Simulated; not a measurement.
# S5InZn2, r2SCAN: a self-consistent calculation at fixed positions

Program: an electronic-structure code (development build), plane waves with its own PAW datasets. The cell is a crystal's, with a point defect. It was generated, and needn't be a real material.

## Input

Lengths are in Å, energies in eV and positions fractional. Keys for the starting density, mixing and convergence are left out.

```yaml
crystal:
  lattice:
    - [3.89827, 0.001231, 0.002509]
    - [-1.948068, 3.372687, -0.002287]
    - [-1.938726, 1.119042, 15.619278]
  atoms:
    - { symbol: S, position: [0.580597, 0.38854, 0.813693] }
    - { symbol: S, position: [0.450005, 0.488988, 0.413401] }
    - { symbol: S, position: [0.749874, 0.23922, 0.220465] }
    - { symbol: S, position: [0.007797, 0.976764, 0.024951] }
    - { symbol: S, position: [0.839047, 0.090192, 0.595062] }
    - { symbol: In, position: [0.959814, 0.051448, 0.770108] }
    - { symbol: Zn, position: [0.717989, 0.334189, 0.075463] }
    - { symbol: Zn, position: [0.561744, 0.453146, 0.567842] }
kpoints:
  mp_grid: { grid: [5, 5, 2], shift: [0.5, 0.5, 0.5] }
magnetization:
  spin_polarized: false
scf:
  occupations: { method: fermi_dirac, width: 0.0341 }
  lower_state_search: "off"
hamiltonian:
  pseudopotentials: { kind: paw }
  xc: r2scan
basis:
  ecutwfc: 500
```

## Result

- Free energy: -16791.3306 eV per cell, -2098.9163 eV per atom (its zero depends on the PAW datasets)
- Energy extrapolated to zero smearing: -16791.3165 eV per cell
- Valence electrons: 67
- k-points at the start of the run: 25
- Spin: not polarised

Electrons near each atom are the smooth valence density's integral over a sphere (radii in Å: S 1.32, In 1.40, Zn 1.40). The spheres may overlap, only waves up to 11 Å⁻¹ are summed, and the values aren't ionic charges.

| Atom | Electrons |
|---|---|
| S 1 | 5.61 |
| S 2 | 4.86 |
| S 3 | 4.87 |
| S 4 | 5.29 |
| S 5 | 5.47 |
| In 6 | 11.71 |
| Zn 7 | 11.41 |
| Zn 8 | 11.56 |

Long-wave Fourier components of the smooth valence density, as its integral over the cell times exp(-iG·r), in electrons:

| h k l | d, Å | Re | Im |
|---|---|---|---|
| 0 0 1 | 15.621 | 0.66 | 10.9 |
| 0 0 2 | 7.810 | 3.56 | -14.6 |
| 0 0 3 | 5.207 | -6.38 | -9.93 |
| 0 0 4 | 3.905 | 4.43 | -25.5 |
| 1 0 0 | 3.368 | -2.94 | 20.3 |
| 1 -1 -1 | 3.365 | -7.45 | -19.3 |
| 0 1 0 | 3.365 | -4.67 | -19.4 |
| 1 0 -1 | 3.341 | 9.96 | -0.04 |
| 1 -1 0 | 3.341 | 11.3 | -6.56 |
| 0 1 1 | 3.339 | 7.35 | 2.21 |
| 1 0 1 | 3.245 | 9.80 | 8.96 |
| 0 1 -1 | 3.242 | 7.01 | -10.2 |
| 1 -1 -2 | 3.241 | 6.01 | -13.8 |
| 1 -1 1 | 3.176 | -14.0 | 10.0 |

This state isn't known to be the ground state.
